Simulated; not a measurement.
# BiS, PBE: a self-consistent calculation at fixed positions

Program: an electronic-structure code (development build), plane waves with its own PAW datasets. The cell is a known structure type with other elements put in, at an estimated volume. It was generated, and needn't be a real material.

## Input

Lengths are in Å, energies in eV and positions fractional. Keys for the starting density, mixing and convergence are left out.

```yaml
crystal:
  lattice:
    - [0.0, 3.199981, 3.199981]
    - [3.199981, 0.0, 3.199981]
    - [3.199981, 3.199981, 0.0]
  atoms:
    - { symbol: Bi, position: [0.0, 0.0, 0.0] }
    - { symbol: S, position: [0.25, 0.25, 0.25] }
kpoints:
  mp_grid: { grid: [5, 5, 5], shift: [0.0, 0.0, 0.0] }
magnetization:
  spin_polarized: false
scf:
  occupations: { method: fermi_dirac }
  lower_state_search: "off"
hamiltonian:
  pseudopotentials: { kind: paw }
  xc: pbe
basis:
  ecutwfc: 420
```

## Result

- Free energy: -13298.3679 eV per cell, -6649.1839 eV per atom (its zero depends on the PAW datasets)
- Energy extrapolated to zero smearing: -13298.3468 eV per cell
- Valence electrons: 21
- k-points at the start of the run: 10
- Spin: not polarised

Electrons near each atom are the smooth valence density's integral over a sphere (radii in Å: Bi 1.40, S 1.32). The spheres may overlap, only waves up to 11 Å⁻¹ are summed, and the values aren't ionic charges.

| Atom | Electrons |
|---|---|
| Bi 1 | 12.68 |
| S 2 | 5.23 |

Long-wave Fourier components of the smooth valence density, as its integral over the cell times exp(-iG·r), in electrons:

| h k l | d, Å | Re | Im |
|---|---|---|---|
| 0 0 1 | 3.695 | 9.47 | -3.50 |
| 0 1 0 | 3.695 | 9.47 | -3.50 |
| 1 0 0 | 3.695 | 9.47 | -3.50 |
| 1 1 1 | 3.695 | 9.47 | 3.50 |
| 0 1 1 | 3.200 | 5.47 | 0.00 |
| 1 0 1 | 3.200 | 5.47 | 0.00 |
| 1 1 0 | 3.200 | 5.47 | 0.00 |
| 0 1 -1 | 2.263 | 6.78 | 0.00 |
| 1 0 -1 | 2.263 | 6.78 | 0.00 |
| 1 1 2 | 2.263 | 6.78 | 0.00 |
| 1 2 1 | 2.263 | 6.78 | 0.00 |
| 1 -1 0 | 2.263 | 6.78 | 0.00 |
| 2 1 1 | 2.263 | 6.78 | 0.00 |
| 0 1 2 | 1.930 | 4.11 | 0.63 |

This state isn't known to be the ground state.
